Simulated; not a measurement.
# Na2O8V2Ca2, r2SCAN: a self-consistent calculation at fixed positions

Program: an electronic-structure code (development build), plane waves with its own PAW datasets. The cell is strained, with displaced atoms. It was generated, and needn't be a real material.

## Input

Lengths are in Å, energies in eV and positions fractional. Keys for the starting density, mixing and convergence are left out.

```yaml
crystal:
  lattice:
    - [2.89847418, 4.5410463, 0.05676033]
    - [2.84038263, -4.5042644, 0.01070155]
    - [-0.08201338, -0.03545357, -7.07905569]
  atoms:
    - { symbol: Na, position: [0.50799444, 0.50335832, 0.99895717] }
    - { symbol: Na, position: [0.49007049, 0.50939877, 0.49571333] }
    - { symbol: O, position: [0.22250856, 0.75267336, 0.43734638] }
    - { symbol: O, position: [0.73236188, 0.23921678, 0.94545001] }
    - { symbol: O, position: [0.7432368, 0.24029258, 0.56289174] }
    - { symbol: O, position: [0.26020681, 0.76825272, 0.06239828] }
    - { symbol: O, position: [0.70408299, 0.83028969, 0.7476114] }
    - { symbol: O, position: [0.28874581, 0.18347309, 0.24387098] }
    - { symbol: O, position: [0.81187414, 0.70333786, 0.24712313] }
    - { symbol: O, position: [0.16239589, 0.28497148, 0.74256137] }
    - { symbol: V, position: [0.85156306, 0.15304428, 0.74169044] }
    - { symbol: V, position: [0.12898115, 0.83666126, 0.25154393] }
    - { symbol: Ca, position: [0.16243453, 0.82101403, 0.75216457] }
    - { symbol: Ca, position: [0.83917505, 0.16697353, 0.23409025] }
kpoints:
  mp_grid: { grid: [4, 4, 3], shift: [0.0, 0.5, 0.0] }
magnetization:
  spin_polarized: false
scf:
  occupations: { method: methfessel_paxton, width: 0.1083 }
  lower_state_search: "off"
hamiltonian:
  pseudopotentials: { kind: paw }
  xc: r2scan
basis:
  ecutwfc: 500
```

## Result

- Free energy: -17016.4523 eV per cell, -1215.4609 eV per atom (its zero depends on the PAW datasets)
- Energy extrapolated to zero smearing: -17016.4523 eV per cell
- Valence electrons: 112
- k-points at the start of the run: 24
- Spin: not polarised

Electrons near each atom are the smooth valence density's integral over a sphere (radii in Å: Na 1.40, O 0.95, V 1.40, Ca 1.40). The spheres may overlap, only waves up to 11 Å⁻¹ are summed, and the values aren't ionic charges.

| Atom | Electrons |
|---|---|
| Na 1 | 8.46 |
| Na 2 | 8.40 |
| O 3 | 5.98 |
| O 4 | 5.78 |
| O 5 | 5.95 |
| O 6 | 5.83 |
| O 7 | 5.94 |
| O 8 | 5.80 |
| O 9 | 5.97 |
| O 10 | 6.01 |
| V 11 | 17.25 |
| V 12 | 16.92 |
| Ca 13 | 8.43 |
| Ca 14 | 8.51 |

Long-wave Fourier components of the smooth valence density, as its integral over the cell times exp(-iG·r), in electrons:

| h k l | d, Å | Re | Im |
|---|---|---|---|
| 0 0 1 | 7.077 | 0.44 | -0.45 |
| 1 0 0 | 4.873 | 7.64 | 1.10 |
| 0 1 0 | 4.817 | 6.38 | 0.81 |
| 1 -1 0 | 4.522 | -3.54 | 0.29 |
| 1 0 -1 | 4.061 | 10.3 | 1.85 |
| 0 1 -1 | 4.009 | -12.0 | -1.50 |
| 1 0 1 | 3.967 | -13.4 | 0.27 |
| 0 1 1 | 3.956 | 13.2 | 0.44 |
| 1 -1 -1 | 3.828 | 20.4 | 0.77 |
| 1 -1 1 | 3.794 | -21.1 | -2.77 |
| 0 0 2 | 3.539 | -21.7 | -2.94 |
| 1 0 -2 | 2.898 | -32.8 | 0.37 |
| 0 1 -2 | 2.872 | -25.0 | 1.55 |
| 1 1 0 | 2.869 | 39.9 | 1.69 |

This state isn't known to be the ground state.
